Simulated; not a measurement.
# B2Os3Lu, a composed functional: a self-consistent calculation at fixed positions

Program: an electronic-structure code (development build), plane waves with its own PAW datasets. The cell is strained, with displaced atoms. It was generated, and needn't be a real material.

## Input

Lengths are in Å, energies in eV and positions fractional. Keys for the starting density, mixing and convergence are left out.

```yaml
crystal:
  lattice:
    - [5.573418, -0.084381, 0.052183]
    - [-2.859785, 4.834479, -0.068653]
    - [0.02931, -0.027605, 3.065494]
  atoms:
    - { symbol: B, position: [0.33595, 0.669263, 0.015255] }
    - { symbol: B, position: [0.660954, 0.315736, 0.010104] }
    - { symbol: Os, position: [0.488618, 0.00829, 0.511695] }
    - { symbol: Os, position: [0.49178, 0.496747, 0.502732] }
    - { symbol: Os, position: [0.01066, 0.506091, 0.509439] }
    - { symbol: Lu, position: [0.009461, 0.012565, 0.0103] }
kpoints:
  mp_grid: { grid: [3, 2, 4], shift: [0, 0, 0] }
magnetization:
  spin_polarized: false
scf:
  occupations: { method: fermi_dirac, width: 0.036 }
hamiltonian:
  pseudopotentials: { kind: paw }
  xc:
    exchange: pbe
    correlation: pbe
    exx: { coeff: 0.243, omega: 0.12 }
basis:
  ecutwfc: 420
```

## Result

The hybrid ran on the mesh above. Its free energy and density were then corrected to a 4×4×6 mesh, by adding the change that a PBE run showed between the two meshes.

- Free energy: -49203.7107 eV per cell, -8200.6185 eV per atom (its zero depends on the PAW datasets)
- Valence electrons: 79
- k-points at the start of the run: 14
- Spin: not polarised

Electrons near each atom are the smooth valence density's integral over a sphere (radii in Å: B 1.15, Os 1.40, Lu 1.40). The spheres may overlap, only waves up to 11 Å⁻¹ are summed, and the values aren't ionic charges.

| Atom | Electrons |
|---|---|
| B 1 | 3.26 |
| B 2 | 3.23 |
| Os 3 | 15.24 |
| Os 4 | 15.09 |
| Os 5 | 15.17 |
| Lu 6 | 22.86 |

Long-wave Fourier components of the smooth valence density, as its integral over the cell times exp(-iG·r), in electrons:

| h k l | d, Å | Re | Im |
|---|---|---|---|
| 1 -1 0 | 4.880 | 6.16 | -0.30 |
| 0 1 0 | 4.790 | 6.38 | -2.20 |
| 1 0 0 | 4.754 | 6.12 | -3.69 |
| 0 0 1 | 3.065 | -7.60 | 0.03 |
| 1 -2 0 | 2.807 | 10.3 | -0.13 |
| 2 -1 0 | 2.785 | 10.1 | 1.00 |
| 1 1 0 | 2.735 | 9.97 | -0.77 |
| 1 -1 1 | 2.625 | 22.4 | -0.98 |
| 0 1 -1 | 2.602 | 22.4 | -0.06 |
| 1 0 1 | 2.584 | 22.0 | -0.62 |
| 1 0 -1 | 2.567 | 21.9 | 1.68 |
| 1 -1 -1 | 2.567 | 21.7 | 2.61 |
| 0 1 1 | 2.561 | 22.0 | -1.93 |
| 2 -2 0 | 2.440 | 34.9 | 2.40 |

This state isn't known to be the ground state.
